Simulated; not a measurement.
# Sr2F2Cl2, PBE: a self-consistent calculation at fixed positions

Program: an electronic-structure code (development build), plane waves with its own PAW datasets. The cell is a slab in vacuum. It was generated, and needn't be a real material.

## Input

Lengths are in Å, energies in eV and positions fractional. Keys for the starting density, mixing and convergence are left out.

```yaml
crystal:
  lattice:
    - [6.917195, 0.0, 0.0]
    - [-0.056328, -4.088424, 0.0]
    - [0.0, 0.0, 19.27280797]
  atoms:
    - { symbol: Sr, position: [0.178268, 0.225126, 0.56100721] }
    - { symbol: Sr, position: [0.816664, 0.717411, 0.43899279] }
    - { symbol: F, position: [0.972011, 0.265687, 0.44391452] }
    - { symbol: F, position: [0.973995, 0.709428, 0.54666059] }
    - { symbol: Cl, position: [0.607505, 0.187096, 0.54422441] }
    - { symbol: Cl, position: [0.353491, 0.749464, 0.46699482] }
kpoints:
  mp_grid: { grid: [3, 5, 1], shift: [0.5, 0.5, 0.0] }
magnetization:
  spin_polarized: false
scf:
  occupations: { method: fermi_dirac }
hamiltonian:
  pseudopotentials: { kind: paw }
  xc: pbe
basis:
  ecutwfc: 420
efield:
  axis: 3
  dipole_correction: true
  amplitude: 0.086
```

## Result

- Free energy: -10874.7799 eV per cell, -1812.4633 eV per atom (its zero depends on the PAW datasets)
- Energy extrapolated to zero smearing: -10874.7798 eV per cell
- Valence electrons: 48
- k-points at the start of the run: 8
- Spin: not polarised

Electrons near each atom are the smooth valence density's integral over a sphere (radii in Å: Sr 1.40, F 0.96, Cl 1.28). The spheres may overlap, only waves up to 11 Å⁻¹ are summed, and the values aren't ionic charges.

| Atom | Electrons |
|---|---|
| Sr 1 | 7.97 |
| Sr 2 | 8.10 |
| F 3 | 6.73 |
| F 4 | 6.71 |
| Cl 5 | 6.22 |
| Cl 6 | 6.23 |

Long-wave Fourier components of the smooth valence density, as its integral over the cell times exp(-iG·r), in electrons:

| h k l | d, Å | Re | Im |
|---|---|---|---|
| 0 0 1 | 19.273 | -44.8 | 0.08 |
| 0 0 2 | 9.636 | 36.0 | -0.17 |
| 1 0 0 | 6.917 | 11.4 | 1.38 |
| 1 0 1 | 6.510 | -7.44 | -2.11 |
| 1 0 -1 | 6.510 | -13.5 | -0.30 |
| 0 0 3 | 6.424 | -23.7 | 0.28 |
| 1 0 2 | 5.619 | 2.57 | 2.24 |
| 1 0 -2 | 5.619 | 13.1 | -0.84 |
| 0 0 4 | 4.818 | 10.4 | -0.45 |
| 1 0 3 | 4.707 | 2.11 | -1.74 |
| 1 0 -3 | 4.707 | -10.3 | 1.74 |
| 0 1 0 | 4.088 | -0.62 | 0.16 |
| 0 1 1 | 3.999 | 3.34 | 0.73 |
| 0 1 -1 | 3.999 | -2.19 | -1.44 |

This state isn't known to be the ground state.
